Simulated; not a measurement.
# Ni3S3, PBE: a self-consistent calculation at fixed positions

Program: an electronic-structure code (development build), plane waves with its own PAW datasets. The cell is disordered. It was generated, and needn't be a real material.

## Input

Lengths are in Å, energies in eV and positions fractional. Keys for the starting density, mixing and convergence are left out.

```yaml
crystal:
  lattice:
    - [4.198735, -0.199752, -0.254341]
    - [-0.775181, 4.658045, -0.406389]
    - [0.383323, 0.28509, 4.430578]
  atoms:
    - { symbol: Ni, position: [0.621218, 0.672328, 0.004889] }
    - { symbol: Ni, position: [0.282046, 0.077925, 0.369003] }
    - { symbol: Ni, position: [0.819388, 0.341959, 0.593648] }
    - { symbol: S, position: [0.17159, 0.889583, 0.862616] }
    - { symbol: S, position: [0.378979, 0.600218, 0.505804] }
    - { symbol: S, position: [0.06118, 0.422561, 0.089249] }
kpoints:
  mp_grid: { grid: [5, 4, 4], shift: [0.5, 0.5, 0.5] }
magnetization:
  spin_polarized: false
scf:
  occupations: { method: fermi_dirac }
  lower_state_search: "off"
hamiltonian:
  pseudopotentials: { kind: paw }
  xc: pbe
basis:
  ecutwfc: 420
```

## Result

- Free energy: -20223.1745 eV per cell, -3370.5291 eV per atom (its zero depends on the PAW datasets)
- Energy extrapolated to zero smearing: -20223.0975 eV per cell
- Valence electrons: 72
- k-points at the start of the run: 40
- Spin: not polarised

Electrons near each atom are the smooth valence density's integral over a sphere (radii in Å: Ni 1.38, S 1.32). The spheres may overlap, only waves up to 11 Å⁻¹ are summed, and the values aren't ionic charges.

| Atom | Electrons |
|---|---|
| Ni 1 | 17.65 |
| Ni 2 | 17.62 |
| Ni 3 | 17.55 |
| S 4 | 5.42 |
| S 5 | 5.52 |
| S 6 | 5.48 |

Long-wave Fourier components of the smooth valence density, as its integral over the cell times exp(-iG·r), in electrons:

| h k l | d, Å | Re | Im |
|---|---|---|---|
| 0 1 0 | 4.637 | -5.91 | -3.60 |
| 0 0 1 | 4.453 | -6.01 | -2.18 |
| 1 0 0 | 4.122 | -5.11 | 2.11 |
| 1 -1 0 | 3.450 | 1.46 | -8.95 |
| 0 1 -1 | 3.265 | -6.94 | 35.4 |
| 0 1 1 | 3.161 | -7.05 | 14.6 |
| 1 0 1 | 3.049 | -23.3 | 12.8 |
| 1 0 -1 | 3.002 | 6.88 | 2.58 |
| 1 1 0 | 2.809 | -2.93 | -34.7 |
| 1 -1 1 | 2.777 | 13.2 | 2.26 |
| 1 -1 -1 | 2.679 | 24.1 | 21.6 |
| 1 1 -1 | 2.386 | -4.02 | -8.60 |
| 1 1 1 | 2.366 | -6.22 | 13.5 |
| 0 2 0 | 2.318 | -3.24 | -7.50 |

This state isn't known to be the ground state.
